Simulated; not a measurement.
# HfBr2, a composed functional: a self-consistent calculation at fixed positions

Program: an electronic-structure code (development build), plane waves with its own PAW datasets. The cell is a known structure type with other elements put in, at an estimated volume. It was generated, and needn't be a real material.

## Input

Lengths are in Å, energies in eV and positions fractional. Keys for the starting density, mixing and convergence are left out.

```yaml
crystal:
  lattice:
    - [0.0, 3.445073, 3.445073]
    - [3.445073, 0.0, 3.445073]
    - [3.445073, 3.445073, 0.0]
  atoms:
    - { symbol: Hf, position: [0.0, 0.0, 0.0] }
    - { symbol: Br, position: [0.25, 0.25, 0.25] }
    - { symbol: Br, position: [0.75, 0.75, 0.75] }
kpoints:
  mp_grid: { grid: [3, 3, 3], shift: [0, 0, 0] }
magnetization:
  spin_polarized: false
scf:
  occupations: { method: gaussian, width: 0.0681 }
hamiltonian:
  pseudopotentials: { kind: paw }
  xc: { preset: r2scan0, exx: 0.275 }
basis:
  ecutwfc: 500
```

## Result

The hybrid ran on the mesh above. Its free energy and density were then corrected to a 5×5×5 mesh, by adding the change that an r2SCAN run showed between the two meshes.

- Free energy: -21313.5814 eV per cell, -7104.5271 eV per atom (its zero depends on the PAW datasets)
- Valence electrons: 40
- k-points at the start of the run: 4
- Spin: not polarised

Electrons near each atom are the smooth valence density's integral over a sphere (radii in Å: Hf 1.40, Br 1.40). The spheres may overlap, only waves up to 11 Å⁻¹ are summed, and the values aren't ionic charges.

| Atom | Electrons |
|---|---|
| Hf 1 | 23.62 |
| Br 2 | 6.15 |
| Br 3 | 6.15 |

Long-wave Fourier components of the smooth valence density, as its integral over the cell times exp(-iG·r), in electrons:

| h k l | d, Å | Re | Im |
|---|---|---|---|
| 0 0 1 | 3.978 | 20.0 | 0.00 |
| 0 1 0 | 3.978 | 20.0 | 0.00 |
| 1 0 0 | 3.978 | 20.0 | 0.00 |
| 1 1 1 | 3.978 | 20.0 | 0.00 |
| 0 1 1 | 3.445 | 11.7 | 0.00 |
| 1 0 1 | 3.445 | 11.7 | 0.00 |
| 1 1 0 | 3.445 | 11.7 | 0.00 |
| 0 1 -1 | 2.436 | 18.3 | 0.00 |
| 1 0 -1 | 2.436 | 18.3 | 0.00 |
| 1 1 2 | 2.436 | 18.3 | 0.00 |
| 1 2 1 | 2.436 | 18.3 | 0.00 |
| 1 -1 0 | 2.436 | 18.3 | 0.00 |
| 2 1 1 | 2.436 | 18.3 | 0.00 |
| 0 1 2 | 2.078 | 12.7 | 0.00 |

This state isn't known to be the ground state.
